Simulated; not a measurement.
# Fe2, PBE: a self-consistent calculation at fixed positions

Program: an electronic-structure code (development build), plane waves with its own PAW datasets. The cell is a known structure type with other elements put in, at an estimated volume. It was generated, and needn't be a real material.

## Input

Lengths are in Å, energies in eV and positions fractional. Keys for the starting density, mixing and convergence are left out.

```yaml
crystal:
  lattice:
    - [2.47789218, 0.01352471, -0.07004466]
    - [-1.2882599, 2.13235217, 0.0298876]
    - [-0.02968375, 0.0229718, 4.14192169]
  atoms:
    - { symbol: Fe, position: [0.338111145, 0.673543474, 0.261447776], spin: 2.32, spin_axis: [-0.98436, 0.13304, 0.11545] }
    - { symbol: Fe, position: [0.643082918, 0.330517866, 0.757086107], spin: 2.32, spin_axis: [-0.34295, 0.57868, 0.73994] }
kpoints:
  mp_grid: { grid: [8, 8, 4], shift: [0.0, 0.0, 0.5] }
magnetization:
  noncollinear: true
  spin_orbit: false
scf:
  occupations: { method: fermi_dirac, width: 0.0662 }
hamiltonian:
  pseudopotentials: { kind: paw }
  xc: pbe
basis:
  ecutwfc: 420
```

## Result

The moments were held by a constraint that the input above leaves out: spin_locking {"lock_directions": true}.

- Free energy: -8960.6773 eV per cell, -4480.3387 eV per atom (its zero depends on the PAW datasets)
- Energy extrapolated to zero smearing: -8960.6557 eV per cell
- Valence electrons: 32
- k-points at the start of the run: 128
- Spin: spinor wavefunctions, with every site's spin moment under 0.01 μB

Electrons near each atom are the smooth valence density's integral over a sphere (radii in Å: Fe 1.40). The spheres may overlap, only waves up to 11 Å⁻¹ are summed, and the values aren't ionic charges.

| Atom | Electrons |
|---|---|
| Fe 1 | 16.18 |
| Fe 2 | 16.18 |

Long-wave Fourier components of the smooth valence density, as its integral over the cell times exp(-iG·r), in electrons:

| h k l | d, Å | Re | Im |
|---|---|---|---|
| 0 0 1 | 4.139 | -0.36 | 0.02 |
| 1 -1 0 | 2.160 | -8.01 | -0.58 |
| 0 1 0 | 2.139 | -8.40 | 0.11 |
| 1 0 0 | 2.128 | -10.1 | -0.60 |
| 0 0 2 | 2.070 | -17.1 | 2.00 |
| 1 -1 -1 | 1.941 | -14.2 | -1.86 |
| 1 0 -1 | 1.915 | 13.1 | 1.54 |
| 0 1 1 | 1.903 | 14.0 | -1.00 |
| 0 1 -1 | 1.899 | -13.8 | -0.63 |
| 1 -1 1 | 1.890 | 14.1 | 0.19 |
| 1 0 1 | 1.870 | -12.6 | -0.01 |
| 1 -1 -2 | 1.519 | 5.59 | 1.07 |
| 1 0 -2 | 1.506 | 6.46 | 1.14 |
| 0 1 2 | 1.490 | 5.21 | -0.68 |
